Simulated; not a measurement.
# Br2N2Hf2, RPBE: a self-consistent calculation at fixed positions

Program: an electronic-structure code (development build), plane waves with its own PAW datasets. The cell is strained, with displaced atoms. It was generated, and needn't be a real material.

## Input

Lengths are in Å, energies in eV and positions fractional. Keys for the starting density, mixing and convergence are left out.

```yaml
crystal:
  lattice:
    - [4.209365, 0.014115, -0.054326]
    - [0.01221, 3.612207, -0.06238]
    - [-0.114076, -0.151427, 8.973531]
  atoms:
    - { symbol: Br, position: [0.235367, 0.249372, 0.344982] }
    - { symbol: Br, position: [0.735642, 0.7669, 0.679596] }
    - { symbol: "N", position: [0.271822, 0.255371, 0.947335] }
    - { symbol: "N", position: [0.719989, 0.776191, 0.046407] }
    - { symbol: Hf, position: [0.260701, 0.742932, 0.102223] }
    - { symbol: Hf, position: [0.738651, 0.238034, 0.895304] }
kpoints:
  mp_grid: { grid: [4, 5, 2], shift: [0.0, 0.0, 0.5] }
magnetization:
  spin_polarized: false
scf:
  occupations: { method: fermi_dirac }
  lower_state_search: "off"
hamiltonian:
  pseudopotentials: { kind: paw }
  xc: rpbe
basis:
  ecutwfc: 420
```

## Result

- Free energy: -37826.6469 eV per cell, -6304.4412 eV per atom (its zero depends on the PAW datasets)
- Energy extrapolated to zero smearing: -37826.6469 eV per cell
- Valence electrons: 76
- k-points at the start of the run: 20
- Spin: not polarised

Electrons near each atom are the smooth valence density's integral over a sphere (radii in Å: Br 1.40, N 1.02, Hf 1.40). The spheres may overlap, only waves up to 11 Å⁻¹ are summed, and the values aren't ionic charges.

| Atom | Electrons |
|---|---|
| Br 1 | 6.10 |
| Br 2 | 6.20 |
| N 3 | 4.97 |
| N 4 | 4.99 |
| Hf 5 | 24.04 |
| Hf 6 | 24.16 |

Long-wave Fourier components of the smooth valence density, as its integral over the cell times exp(-iG·r), in electrons:

| h k l | d, Å | Re | Im |
|---|---|---|---|
| 0 0 1 | 8.967 | 41.9 | 0.95 |
| 0 0 2 | 4.484 | 13.6 | 1.28 |
| 1 0 0 | 4.208 | -4.24 | -0.02 |
| 1 0 -1 | 3.848 | 24.9 | 1.07 |
| 1 0 1 | 3.773 | -31.6 | -0.28 |
| 0 1 0 | 3.611 | 1.57 | -0.05 |
| 0 1 -1 | 3.389 | -17.9 | -0.79 |
| 0 1 1 | 3.311 | 19.3 | 2.09 |
| 1 0 -2 | 3.108 | 23.2 | -1.64 |
| 1 0 2 | 3.030 | -26.1 | -0.73 |
| 0 0 3 | 2.989 | -2.97 | -1.38 |
| 0 1 -2 | 2.860 | -40.4 | -1.40 |
| 0 1 2 | 2.767 | 39.7 | 1.32 |
| 1 1 0 | 2.748 | 21.2 | 2.34 |

This state isn't known to be the ground state.
